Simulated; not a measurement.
# Pb4F4Br4, r2SCAN: a self-consistent calculation at fixed positions

Program: an electronic-structure code (development build), plane waves with its own PAW datasets. The cell is a slab in vacuum. It was generated, and needn't be a real material.

## Input

Lengths are in Å, energies in eV and positions fractional. Keys for the starting density, mixing and convergence are left out.

```yaml
crystal:
  lattice:
    - [4.115732, 0.0, 0.0]
    - [0.037037, 7.385843, 0.0]
    - [0.0, 0.0, 23.39912366]
  atoms:
    - { symbol: Pb, position: [0.503629, 0.2022, 0.36549637] }
    - { symbol: Pb, position: [0.490703, 0.196244, 0.54679844] }
    - { symbol: Pb, position: [0.002061, 0.805184, 0.45559963] }
    - { symbol: Pb, position: [0.985278, 0.811157, 0.63591846] }
    - { symbol: F, position: [0.008163, 0.998892, 0.36526751] }
    - { symbol: F, position: [0.008768, 0.004032, 0.54582438] }
    - { symbol: F, position: [0.487824, 0.00613, 0.45664009] }
    - { symbol: F, position: [0.498822, 0.011332, 0.63673853] }
    - { symbol: Br, position: [0.505569, 0.650876, 0.36326147] }
    - { symbol: Br, position: [0.508026, 0.652822, 0.54706474] }
    - { symbol: Br, position: [0.988221, 0.346096, 0.45770315] }
    - { symbol: Br, position: [0.001992, 0.356689, 0.63614943] }
kpoints:
  mp_grid: { grid: [5, 3, 1], shift: [0.5, 0.5, 0.0] }
magnetization:
  spin_polarized: false
scf:
  occupations: { method: fermi_dirac }
  lower_state_search: "off"
hamiltonian:
  pseudopotentials: { kind: paw }
  xc: r2scan
efield:
  axis: 3
  dipole_correction: true
basis:
  ecutwfc: 500
```

## Result

- Free energy: -62102.4932 eV per cell, -5175.2078 eV per atom (its zero depends on the PAW datasets)
- Energy extrapolated to zero smearing: -62102.4932 eV per cell
- Valence electrons: 112
- k-points at the start of the run: 8
- Spin: not polarised

Electrons near each atom are the smooth valence density's integral over a sphere (radii in Å: Pb 1.40, F 0.96, Br 1.40). The spheres may overlap, only waves up to 11 Å⁻¹ are summed, and the values aren't ionic charges.

| Atom | Electrons |
|---|---|
| Pb 1 | 11.67 |
| Pb 2 | 11.76 |
| Pb 3 | 11.73 |
| Pb 4 | 11.67 |
| F 5 | 6.67 |
| F 6 | 6.71 |
| F 7 | 6.71 |
| F 8 | 6.68 |
| Br 9 | 6.06 |
| Br 10 | 6.10 |
| Br 11 | 6.11 |
| Br 12 | 6.07 |

Long-wave Fourier components of the smooth valence density, as the integral over the cell of the density times exp(-iG·r), in electrons:

| h k l | d, Å | Re | Im |
|---|---|---|---|
| 0 0 1 | 23.399 | -89.6 | 0.63 |
| 0 0 2 | 11.700 | 38.0 | -0.81 |
| 0 0 3 | 7.800 | 8.97 | 0.52 |
| 0 1 0 | 7.386 | 29.0 | -1.11 |
| 0 1 1 | 7.043 | -28.7 | 1.57 |
| 0 1 -1 | 7.043 | -18.3 | 0.34 |
| 0 1 2 | 6.245 | 15.4 | -1.19 |
| 0 1 -2 | 6.245 | 5.65 | 0.12 |
| 0 0 4 | 5.850 | -25.7 | -0.12 |
| 0 1 3 | 5.363 | 4.31 | 0.05 |
| 0 1 -3 | 5.363 | -0.27 | -0.12 |
| 0 0 5 | 4.680 | 12.2 | -0.03 |
| 0 1 4 | 4.586 | -19.7 | 1.12 |
| 0 1 -4 | 4.586 | 5.29 | -0.06 |

This state isn't known to be the ground state.
